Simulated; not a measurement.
# Sr2Li2Bi2S4, BLYP: a self-consistent calculation at fixed positions

Program: an electronic-structure code (development build), plane waves with its own PAW datasets. The cell is a known structure type with other elements put in, at an estimated volume. It was generated, and needn't be a real material.

## Input

Lengths are in Å, energies in eV and positions fractional. Keys for the starting density, mixing and convergence are left out.

```yaml
crystal:
  lattice:
    - [4.051667, 0.0, 0.0]
    - [0.0, 4.051667, 0.0]
    - [0.0, 0.0, 13.721434]
  atoms:
    - { symbol: Sr, position: [0.25, 0.25, 0.1025] }
    - { symbol: Sr, position: [0.75, 0.75, 0.8975] }
    - { symbol: Li, position: [0.75, 0.25, 0.0] }
    - { symbol: Li, position: [0.25, 0.75, 0.0] }
    - { symbol: Bi, position: [0.25, 0.25, 0.6286] }
    - { symbol: Bi, position: [0.75, 0.75, 0.3714] }
    - { symbol: S, position: [0.25, 0.25, 0.379] }
    - { symbol: S, position: [0.75, 0.75, 0.621] }
    - { symbol: S, position: [0.25, 0.25, 0.811] }
    - { symbol: S, position: [0.75, 0.75, 0.189] }
kpoints:
  mp_grid: { grid: [5, 5, 2], shift: [0.0, 0.0, 0.5] }
magnetization:
  spin_polarized: false
scf:
  occupations: { method: fermi_dirac, width: 0.0114 }
  lower_state_search: "off"
hamiltonian:
  pseudopotentials: { kind: paw }
  xc: blyp
basis:
  ecutwfc: 420
```

## Result

- Free energy: -35999.4504 eV per cell, -3599.9450 eV per atom (its zero depends on the PAW datasets)
- Energy extrapolated to zero smearing: -35999.4478 eV per cell
- Valence electrons: 80
- k-points at the start of the run: 6
- Spin: not polarised

Electrons near each atom are the smooth valence density's integral over a sphere (radii in Å: Sr 1.40, Li 1.40, Bi 1.40, S 1.32). The spheres may overlap, only waves up to 11 Å⁻¹ are summed, and the values aren't ionic charges.

| Atom | Electrons |
|---|---|
| Sr 1 | 8.22 |
| Sr 2 | 8.22 |
| Li 3 | 3.17 |
| Li 4 | 3.17 |
| Bi 5 | 12.72 |
| Bi 6 | 12.72 |
| S 7 | 5.26 |
| S 8 | 5.26 |
| S 9 | 5.37 |
| S 10 | 5.37 |

Long-wave Fourier components of the smooth valence density, as its integral over the cell times exp(-iG·r), in electrons:

| h k l | d, Å | Re | Im |
|---|---|---|---|
| 0 0 1 | 13.721 | -2.97 | 0.00 |
| 0 0 2 | 6.861 | 1.83 | 0.00 |
| 0 0 3 | 4.574 | 14.1 | 0.00 |
| 0 1 1 | 3.886 | 8.88 | 0.00 |
| 0 1 -1 | 3.886 | -8.88 | 0.00 |
| 1 0 1 | 3.886 | 8.88 | 0.00 |
| 1 0 -1 | 3.886 | -8.88 | 0.00 |
| 0 1 2 | 3.489 | -17.1 | 0.00 |
| 0 1 -2 | 3.489 | 17.1 | 0.00 |
| 1 0 2 | 3.489 | -17.1 | 0.00 |
| 1 0 -2 | 3.489 | 17.1 | 0.00 |
| 0 0 4 | 3.430 | -28.5 | 0.00 |
| 0 1 3 | 3.033 | -4.51 | 0.00 |
| 0 1 -3 | 3.033 | 4.51 | 0.00 |

This state isn't known to be the ground state.
